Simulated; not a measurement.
# Mn3Pt3P3, r2SCAN: a self-consistent calculation at fixed positions

Program: an electronic-structure code (development build), plane waves with its own PAW datasets. The cell is a known structure type with other elements put in, then strained and with its atoms displaced. It was generated, and needn't be a real material.

## Input

Lengths are in Å, energies in eV and positions fractional. Keys for the starting density, mixing and convergence are left out.

```yaml
crystal:
  lattice:
    - [6.571336, 0.016524, -0.042848]
    - [-3.271358, 5.697786, 0.044575]
    - [-0.023767, 0.014828, 3.658564]
  atoms:
    - { symbol: Mn, position: [0.627647, 0.996511, 0.589346] }
    - { symbol: Mn, position: [0.460363, 0.403482, 0.495437] }
    - { symbol: Mn, position: [0.979394, 0.567553, 0.566319] }
    - { symbol: Pt, position: [0.274785, 0.00011, 0.960193] }
    - { symbol: Pt, position: [0.744876, 0.748311, 0.008101] }
    - { symbol: Pt, position: [0.993816, 0.273678, 0.95631] }
    - { symbol: P, position: [0.023867, 0.030621, 0.508378] }
    - { symbol: P, position: [0.349195, 0.634669, 0.983343] }
    - { symbol: P, position: [0.687974, 0.332916, 0.008498] }
kpoints:
  mp_grid: { grid: [3, 3, 5], shift: [0.5, 0.5, 0.5] }
magnetization:
  spin_polarized: false
scf:
  occupations: { method: fermi_dirac }
  lower_state_search: "off"
hamiltonian:
  pseudopotentials: { kind: paw }
  xc: r2scan
basis:
  ecutwfc: 500
```

## Result

- Free energy: -51596.4552 eV per cell, -5732.9395 eV per atom (its zero depends on the PAW datasets)
- Energy extrapolated to zero smearing: -51596.2165 eV per cell
- Valence electrons: 114
- k-points at the start of the run: 23
- Spin: not polarised

Electrons near each atom are the smooth valence density's integral over a sphere (radii in Å: Mn 1.40, Pt 1.40, P 1.39). The spheres may overlap, only waves up to 11 Å⁻¹ are summed, and the values aren't ionic charges.

| Atom | Electrons |
|---|---|
| Mn 1 | 14.42 |
| Mn 2 | 14.32 |
| Mn 3 | 14.40 |
| Pt 4 | 17.04 |
| Pt 5 | 17.18 |
| Pt 6 | 17.43 |
| P 7 | 4.89 |
| P 8 | 4.79 |
| P 9 | 5.05 |

Long-wave Fourier components of the smooth valence density, as its integral over the cell times exp(-iG·r), in electrons:

| h k l | d, Å | Re | Im |
|---|---|---|---|
| 1 0 0 | 5.707 | 3.62 | 8.72 |
| 0 1 0 | 5.706 | 2.53 | -2.79 |
| 1 -1 0 | 5.682 | 2.87 | -0.83 |
| 0 0 1 | 3.658 | 7.67 | 16.9 |
| 1 1 0 | 3.299 | -19.9 | -5.51 |
| 2 -1 0 | 3.285 | -28.6 | 8.55 |
| 1 -2 0 | 3.285 | -14.2 | -1.77 |
| 1 -1 -1 | 3.098 | 10.9 | 11.9 |
| 0 1 1 | 3.091 | 15.0 | 6.87 |
| 1 0 -1 | 3.090 | 13.3 | -7.03 |
| 1 0 1 | 3.070 | 10.6 | -0.48 |
| 0 1 -1 | 3.068 | 12.4 | -1.82 |
| 1 -1 1 | 3.055 | 5.92 | -6.68 |
| 2 0 0 | 2.853 | 8.16 | 0.61 |

This state isn't known to be the ground state.
